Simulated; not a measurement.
# TmS2, r2SCAN: a self-consistent calculation at fixed positions

Program: an electronic-structure code (development build), plane waves with its own PAW datasets. The system is an isolated atom, molecule or cluster in a periodic box.

## Input

Lengths are in Å, energies in eV and positions fractional. Keys for the starting density, mixing and convergence are left out.

```yaml
crystal:
  lattice:
    - [17.274197, 0.0, 0.0]
    - [0.0, 17.274197, 0.0]
    - [0.0, 0.0, 17.274197]
  atoms:
    - { symbol: Tm, position: [0.5, 0.5, 0.5], spin: 2 }
    - { symbol: S, position: [0.5, 0.5, 0.654488828] }
    - { symbol: S, position: [0.5, 0.5, 0.345511172] }
kpoints:
  mp_grid: { grid: [1, 1, 1], shift: [0.0, 0.0, 0.0] }
magnetization:
  spin_polarized: true
scf:
  occupations: { method: fermi_dirac }
hamiltonian:
  pseudopotentials: { kind: paw }
  xc: r2scan
basis:
  ecutwfc: 500
```

## Result

- Free energy: -14732.7679 eV per cell, -4910.9226 eV per atom (its zero depends on the PAW datasets)
- Energy extrapolated to zero smearing: -14732.6634 eV per cell
- Valence electrons: 35
- k-points at the start of the run: 1
- Spin: collinear
- Total spin moment of the cell: about 3.0 μB

Electrons near each atom are the smooth valence density's integral over a sphere (radii in Å: Tm 1.40, S 1.32). The spheres may overlap, only waves up to 11 Å⁻¹ are summed, and the values aren't ionic charges. The spin moments are the program's own, from other spheres that don't overlap.

| Atom | Electrons | Spin moment, μB |
|---|---|---|
| Tm 1 | 20.65 | 1.47 |
| S 2 | 5.04 | 0.53 |
| S 3 | 5.04 | 0.53 |

Long-wave Fourier components of the smooth valence density, as its integral over the cell times exp(-iG·r), in electrons:

| h k l | d, Å | Re | Im |
|---|---|---|---|
| 0 0 1 | 17.274 | -28.9 | 0.00 |
| 0 1 0 | 17.274 | -34.4 | 0.00 |
| 1 0 0 | 17.274 | -34.4 | 0.00 |
| 0 1 1 | 12.215 | 28.4 | 0.00 |
| 0 1 -1 | 12.215 | 28.4 | 0.00 |
| 1 0 1 | 12.215 | 28.4 | 0.00 |
| 1 0 -1 | 12.215 | 28.4 | 0.00 |
| 1 1 0 | 12.215 | 33.8 | 0.00 |
| 1 -1 0 | 12.215 | 33.8 | 0.00 |
| 1 1 1 | 9.973 | -28.0 | 0.00 |
| 1 1 -1 | 9.973 | -28.0 | 0.00 |
| 1 -1 1 | 9.973 | -28.0 | 0.00 |
| 1 -1 -1 | 9.973 | -28.0 | 0.00 |
| 0 0 2 | 8.637 | 16.7 | 0.00 |

This state isn't known to be the ground state.
